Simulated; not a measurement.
# B8Os6Y2, r2SCAN: a self-consistent calculation at fixed positions

Program: an electronic-structure code (development build), plane waves with its own PAW datasets. The cell is a known structure type with other elements put in, then strained and with its atoms displaced. It was generated, and needn't be a real material.

## Input

Lengths are in Å, energies in eV and positions fractional. Keys for the starting density, mixing and convergence are left out.

```yaml
crystal:
  lattice:
    - [3.054611, -0.006058, 0.006755]
    - [1.539418, -6.057204, -0.029371]
    - [-0.022481, -0.054515, -10.218363]
  atoms:
    - { symbol: B, position: [0.717819, 0.702561, 0.768606] }
    - { symbol: B, position: [0.332278, 0.271965, 0.247042] }
    - { symbol: Os, position: [0.204289, 0.614498, 0.3864] }
    - { symbol: Os, position: [0.80161, 0.370171, 0.898051] }
    - { symbol: Os, position: [0.739991, 0.425966, 0.601912] }
    - { symbol: Os, position: [0.13839, 0.607602, 0.096219] }
    - { symbol: B, position: [0.387213, 0.259326, 0.756151] }
    - { symbol: B, position: [0.670554, 0.713169, 0.239691] }
    - { symbol: "Y", position: [0.55174, 0.038726, 0.016441] }
    - { symbol: "Y", position: [0.565396, 0.99912, 0.498501] }
    - { symbol: B, position: [0.187352, 0.711785, 0.907753] }
    - { symbol: B, position: [0.841623, 0.32401, 0.393303] }
    - { symbol: B, position: [0.81005, 0.311528, 0.091337] }
    - { symbol: B, position: [0.144581, 0.689901, 0.608653] }
    - { symbol: Os, position: [0.016102, 0.967117, 0.740322] }
    - { symbol: Os, position: [0.030393, 0.969487, 0.254339] }
kpoints:
  mp_grid: { grid: [6, 3, 2], shift: [0.0, 0.5, 0.5] }
magnetization:
  spin_polarized: false
scf:
  occupations: { method: fermi_dirac }
  lower_state_search: "off"
hamiltonian:
  pseudopotentials: { kind: paw }
  xc: r2scan
basis:
  ecutwfc: 500
```

## Result

- Free energy: -77358.4863 eV per cell, -4834.9054 eV per atom (its zero depends on the PAW datasets)
- Energy extrapolated to zero smearing: -77358.4078 eV per cell
- Valence electrons: 142
- k-points at the start of the run: 18
- Spin: not polarised

Electrons near each atom are the smooth valence density's integral over a sphere (radii in Å: B 1.15, Os 1.40, Y 1.40). The spheres may overlap, only waves up to 11 Å⁻¹ are summed, and the values aren't ionic charges.

| Atom | Electrons |
|---|---|
| B 1 | 2.90 |
| B 2 | 2.66 |
| Os 3 | 15.18 |
| Os 4 | 15.26 |
| Os 5 | 15.03 |
| Os 6 | 15.24 |
| B 7 | 2.96 |
| B 8 | 3.37 |
| Y 9 | 9.39 |
| Y 10 | 9.18 |
| B 11 | 2.93 |
| B 12 | 2.82 |
| B 13 | 3.15 |
| B 14 | 3.10 |
| Os 15 | 15.22 |
| Os 16 | 15.27 |

Long-wave Fourier components of the smooth valence density, as its integral over the cell times exp(-iG·r), in electrons:

| h k l | d, Å | Re | Im |
|---|---|---|---|
| 0 0 1 | 10.218 | 0.62 | -1.56 |
| 0 1 0 | 6.054 | -3.51 | 4.92 |
| 0 1 1 | 5.233 | 14.3 | -5.56 |
| 0 1 -1 | 5.184 | -14.2 | -3.97 |
| 0 0 2 | 5.109 | -1.81 | -1.43 |
| 0 1 2 | 3.925 | -15.5 | -6.12 |
| 0 1 -2 | 3.884 | -19.7 | -6.34 |
| 0 0 3 | 3.406 | 5.35 | -1.21 |
| 0 2 0 | 3.027 | 25.9 | 2.83 |
| 0 1 3 | 2.982 | 14.6 | -0.56 |
| 1 1 0 | 2.965 | 20.7 | 7.59 |
| 1 0 0 | 2.959 | 18.8 | 3.80 |
| 0 1 -3 | 2.955 | -16.1 | 3.74 |
| 0 2 1 | 2.911 | -24.3 | -1.73 |

This state isn't known to be the ground state.
